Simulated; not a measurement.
# AuDy2Si4Al6, PBE: a self-consistent calculation at fixed positions

Program: an electronic-structure code (development build), plane waves with its own PAW datasets. The cell matches entry 4312600 of the Crystallography Open Database, at 0.978 times its volume per atom.

## Input

Lengths are in Å, energies in eV and positions fractional. Keys for the starting density, mixing and convergence are left out.

```yaml
crystal:
  lattice:
    - [4.158749, 0.0, 0.0]
    - [-2.079375, 3.601589, 0.0]
    - [-2.079375, 1.20053, 16.637249]
  atoms:
    - { symbol: Au, position: [0.0, 0.0, 0.0] }
    - { symbol: Dy, position: [0.43427, 0.56573, 0.30291] }
    - { symbol: Dy, position: [0.56573, 0.43427, 0.69709] }
    - { symbol: Si, position: [0.135, 0.865, 0.405] }
    - { symbol: Si, position: [0.865, 0.135, 0.595] }
    - { symbol: Si, position: [0.73423, 0.26577, 0.20259] }
    - { symbol: Si, position: [0.26577, 0.73423, 0.79741] }
    - { symbol: Al, position: [0.68283, 0.31717, 0.04839] }
    - { symbol: Al, position: [0.31717, 0.68283, 0.95161] }
    - { symbol: Al, position: [0.0517, 0.9483, 0.1551] }
    - { symbol: Al, position: [0.9483, 0.0517, 0.8449] }
    - { symbol: Al, position: [0.81459, 0.18541, 0.44367] }
    - { symbol: Al, position: [0.18541, 0.81459, 0.55633] }
kpoints:
  mp_grid: { grid: [5, 5, 1], shift: [0.0, 0.0, 0.0] }
magnetization:
  spin_polarized: false
scf:
  occupations: { method: fermi_dirac }
  lower_state_search: "off"
hamiltonian:
  pseudopotentials: { kind: paw }
  xc: pbe
basis:
  ecutwfc: 420
```

## Result

- Free energy: -40126.3690 eV per cell, -3086.6438 eV per atom (its zero depends on the PAW datasets)
- Energy extrapolated to zero smearing: -40125.5596 eV per cell
- Valence electrons: 93
- k-points at the start of the run: 9
- Spin: not polarised

Electrons near each atom are the smooth valence density's integral over a sphere (radii in Å: Au 1.40, Dy 1.40, Si 1.40, Al 1.40). The spheres may overlap, only waves up to 11 Å⁻¹ are summed, and the values aren't ionic charges.

| Atom | Electrons |
|---|---|
| Au 1 | 18.33 |
| Dy 2 | 17.96 |
| Dy 3 | 17.96 |
| Si 4 | 3.56 |
| Si 5 | 3.56 |
| Si 6 | 3.51 |
| Si 7 | 3.51 |
| Al 8 | 2.35 |
| Al 9 | 2.35 |
| Al 10 | 2.18 |
| Al 11 | 2.18 |
| Al 12 | 2.23 |
| Al 13 | 2.23 |

Long-wave Fourier components of the smooth valence density, as its integral over the cell times exp(-iG·r), in electrons:

| h k l | d, Å | Re | Im |
|---|---|---|---|
| 0 0 1 | 16.637 | 5.04 | 0.00 |
| 0 0 2 | 8.319 | -8.74 | 0.00 |
| 0 0 3 | 5.546 | 38.6 | 0.00 |
| 0 0 4 | 4.159 | 19.8 | 0.00 |
| 1 0 0 | 3.592 | -8.95 | 0.00 |
| 0 1 0 | 3.592 | -8.95 | 0.00 |
| 1 -1 -1 | 3.592 | -8.96 | 0.00 |
| 0 1 1 | 3.565 | 27.7 | 0.00 |
| 1 0 -1 | 3.565 | 27.7 | 0.00 |
| 1 -1 0 | 3.565 | 27.7 | 0.00 |
| 1 0 1 | 3.460 | 10.9 | 0.00 |
| 0 1 -1 | 3.460 | 10.9 | 0.00 |
| 1 -1 -2 | 3.460 | 10.9 | 0.00 |
| 1 0 -2 | 3.388 | 23.0 | 0.00 |

This state isn't known to be the ground state.
